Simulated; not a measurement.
# Sb3Te2I2, PBE: a self-consistent calculation at fixed positions

Program: an electronic-structure code (development build), plane waves with its own PAW datasets. The cell is a crystal's, with a point defect. It was generated, and needn't be a real material.

## Input

Lengths are in Å, energies in eV and positions fractional. Keys for the starting density, mixing and convergence are left out.

```yaml
crystal:
  lattice:
    - [7.773301, 0.002478, 0.027665]
    - [0.436428, 6.106084, 4.016188]
    - [-1.195766, -1.038046, 4.007287]
  atoms:
    - { symbol: Sb, position: [0.758402, 0.496056, 0.554491] }
    - { symbol: Sb, position: [0.233266, 0.492601, 0.407383] }
    - { symbol: Te, position: [0.106497, 0.286025, 0.971247] }
    - { symbol: Te, position: [0.862437, 0.713205, 0.027198] }
    - { symbol: I, position: [0.629644, 0.167973, 0.275939] }
    - { symbol: I, position: [0.347598, 0.79136, 0.779618] }
    - { symbol: Sb, position: [0.021282, 0.033167, 0.464239] }
kpoints:
  mp_grid: { grid: [3, 3, 5], shift: [0.5, 0.5, 0.0] }
magnetization:
  spin_polarized: false
scf:
  occupations: { method: fermi_dirac }
  lower_state_search: "off"
hamiltonian:
  pseudopotentials: { kind: paw }
  xc: pbe
basis:
  ecutwfc: 420
```

## Result

- Free energy: -48437.2418 eV per cell, -6919.6060 eV per atom (its zero depends on the PAW datasets)
- Energy extrapolated to zero smearing: -48437.1518 eV per cell
- Valence electrons: 111
- k-points at the start of the run: 23
- Spin: not polarised

Electrons near each atom are the smooth valence density's integral over a sphere (radii in Å: Sb 1.40, Te 1.40, I 1.40). The spheres may overlap, only waves up to 11 Å⁻¹ are summed, and the values aren't ionic charges.

| Atom | Electrons |
|---|---|
| Sb 1 | 13.05 |
| Sb 2 | 13.05 |
| Te 3 | 14.24 |
| Te 4 | 14.10 |
| I 5 | 15.07 |
| I 6 | 15.10 |
| Sb 7 | 13.14 |

Long-wave Fourier components of the smooth valence density, as its integral over the cell times exp(-iG·r), in electrons:

| h k l | d, Å | Re | Im |
|---|---|---|---|
| 1 0 0 | 7.385 | 16.6 | -1.09 |
| 0 1 0 | 6.917 | -8.52 | -2.26 |
| 1 1 0 | 5.489 | 0.66 | -3.72 |
| 1 -1 0 | 4.699 | -2.83 | 3.56 |
| 0 1 1 | 4.012 | -15.8 | 3.87 |
| 1 0 -1 | 4.010 | -7.39 | -0.42 |
| 0 0 1 | 3.922 | -6.62 | -4.61 |
| 1 -1 -1 | 3.912 | 3.02 | 4.71 |
| 2 0 0 | 3.693 | -14.1 | -4.36 |
| 2 1 0 | 3.489 | -13.7 | -12.9 |
| 0 2 0 | 3.458 | -5.74 | -6.73 |
| 1 2 0 | 3.336 | 23.9 | 1.50 |
| 1 1 1 | 3.235 | 4.83 | 1.82 |
| 2 0 -1 | 3.227 | 26.6 | 9.27 |

This state isn't known to be the ground state.
